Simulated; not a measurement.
# P2AlSnNd, PBE: a self-consistent calculation at fixed positions

Program: an electronic-structure code (development build), plane waves with its own PAW datasets. The cell is a crystal's, with a point defect. It was generated, and needn't be a real material.

## Input

Lengths are in Å, energies in eV and positions fractional. Keys for the starting density, mixing and convergence are left out.

```yaml
crystal:
  lattice:
    - [2.253437, 3.829744, -0.050984]
    - [-2.197065, 3.797197, -0.002771]
    - [-0.077158, -0.049668, 7.128278]
  atoms:
    - { symbol: P, position: [0.35124, 0.284338, 0.247346] }
    - { symbol: P, position: [0.661174, 0.640479, 0.754131] }
    - { symbol: Al, position: [0.354231, 0.379502, 0.660561] }
    - { symbol: Sn, position: [0.666517, 0.681867, 0.365189] }
    - { symbol: Nd, position: [0.071824, 0.949316, 0.024294] }
kpoints:
  mp_grid: { grid: [5, 5, 3], shift: [0.5, 0.5, 0.5] }
magnetization:
  spin_polarized: false
scf:
  occupations: { method: fermi_dirac }
  lower_state_search: "off"
hamiltonian:
  pseudopotentials: { kind: paw }
  xc: pbe
basis:
  ecutwfc: 420
```

## Result

- Free energy: -15403.5112 eV per cell, -3080.7022 eV per atom (its zero depends on the PAW datasets)
- Energy extrapolated to zero smearing: -15403.1782 eV per cell
- Valence electrons: 41
- k-points at the start of the run: 38
- Spin: not polarised

Electrons near each atom are the smooth valence density's integral over a sphere (radii in Å: P 1.39, Al 1.40, Sn 1.40, Nd 1.40). The spheres may overlap, only waves up to 11 Å⁻¹ are summed, and the values aren't ionic charges.

| Atom | Electrons |
|---|---|
| P 1 | 4.56 |
| P 2 | 4.49 |
| Al 3 | 1.96 |
| Sn 4 | 12.30 |
| Nd 5 | 11.53 |

Long-wave Fourier components of the smooth valence density, as its integral over the cell times exp(-iG·r), in electrons:

| h k l | d, Å | Re | Im |
|---|---|---|---|
| 0 0 1 | 7.127 | 2.54 | -9.27 |
| 1 0 0 | 3.868 | -0.99 | 3.99 |
| 0 1 0 | 3.819 | 0.91 | 10.2 |
| 1 1 0 | 3.813 | 0.02 | -8.60 |
| 0 0 2 | 3.563 | 1.11 | 6.07 |
| 1 0 -1 | 3.436 | 7.88 | -10.3 |
| 0 1 1 | 3.382 | 12.7 | -2.55 |
| 1 1 -1 | 3.381 | 13.1 | -0.09 |
| 1 0 1 | 3.363 | 11.8 | -5.99 |
| 0 1 -1 | 3.350 | 6.70 | -3.04 |
| 1 1 1 | 3.343 | 8.22 | 6.91 |
| 1 0 -2 | 2.655 | 13.9 | 2.02 |
| 1 1 -2 | 2.622 | 1.02 | 5.95 |
| 0 1 2 | 2.620 | 0.26 | -3.31 |

This state isn't known to be the ground state.
